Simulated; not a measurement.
# Ga2Se4Cd, PBE0: a self-consistent calculation at fixed positions

Program: an electronic-structure code (development build), plane waves with its own PAW datasets. The cell is strained, with displaced atoms. It was generated, and needn't be a real material.

## Input

Lengths are in Å, energies in eV and positions fractional. Keys for the starting density, mixing and convergence are left out.

```yaml
crystal:
  lattice:
    - [0.001595, 5.152006, -0.006902]
    - [5.145288, 0.001595, 0.003853]
    - [2.569714, 2.583477, -4.976923]
  atoms:
    - { symbol: Ga, position: [0.733948, 0.253568, 0.503013] }
    - { symbol: Se, position: [0.343207, 0.437617, 0.725885] }
    - { symbol: Se, position: [0.55587, 0.090111, 0.283941] }
    - { symbol: Se, position: [0.897909, 0.841857, 0.729438] }
    - { symbol: Se, position: [0.127636, 0.638996, 0.29789] }
    - { symbol: Ga, position: [0.490193, 0.496325, 0.011834] }
    - { symbol: Cd, position: [0.993987, 0.973606, 0.009167] }
kpoints:
  mp_grid: { grid: [3, 3, 2], shift: [0, 0, 0] }
magnetization:
  spin_polarized: false
scf:
  occupations: { method: fermi_dirac }
hamiltonian:
  pseudopotentials: { kind: paw }
  xc: pbe0
basis:
  ecutwfc: 420
```

## Result

The hybrid ran on the mesh above. Its free energy and density were then corrected to a 4×4×4 mesh, by adding the change that a PBE run showed between the two meshes.

- Free energy: -37707.6421 eV per cell, -5386.8060 eV per atom (its zero depends on the PAW datasets)
- Valence electrons: 110
- k-points at the start of the run: 10
- Spin: not polarised

Electrons near each atom are the smooth valence density's integral over a sphere (radii in Å: Ga 1.40, Se 1.40, Cd 1.40). The spheres may overlap, only waves up to 11 Å⁻¹ are summed, and the values aren't ionic charges.

| Atom | Electrons |
|---|---|
| Ga 1 | 12.35 |
| Se 2 | 15.33 |
| Se 3 | 15.43 |
| Se 4 | 15.45 |
| Se 5 | 15.47 |
| Ga 6 | 12.67 |
| Cd 7 | 19.38 |

Long-wave Fourier components of the smooth valence density, as its integral over the cell times exp(-iG·r), in electrons:

| h k l | d, Å | Re | Im |
|---|---|---|---|
| 0 0 1 | 4.975 | 6.15 | -0.92 |
| 1 0 1 | 4.580 | 4.65 | -1.71 |
| 0 1 0 | 4.573 | 2.89 | 0.86 |
| 1 0 0 | 4.570 | 4.71 | 2.54 |
| 0 1 1 | 4.568 | 3.89 | 3.12 |
| 1 1 1 | 3.642 | 13.0 | 0.27 |
| 1 -1 0 | 3.639 | 12.5 | -3.63 |
| 1 -1 1 | 2.942 | 28.5 | 38.0 |
| 1 1 2 | 2.940 | 31.2 | -38.8 |
| 1 1 0 | 2.938 | 26.8 | 44.8 |
| 1 -1 -1 | 2.933 | 39.0 | -37.9 |
| 1 0 2 | 2.792 | 5.67 | 13.2 |
| 0 1 -1 | 2.790 | 7.27 | 15.0 |
| 0 1 2 | 2.786 | 3.68 | -11.7 |

This state isn't known to be the ground state.
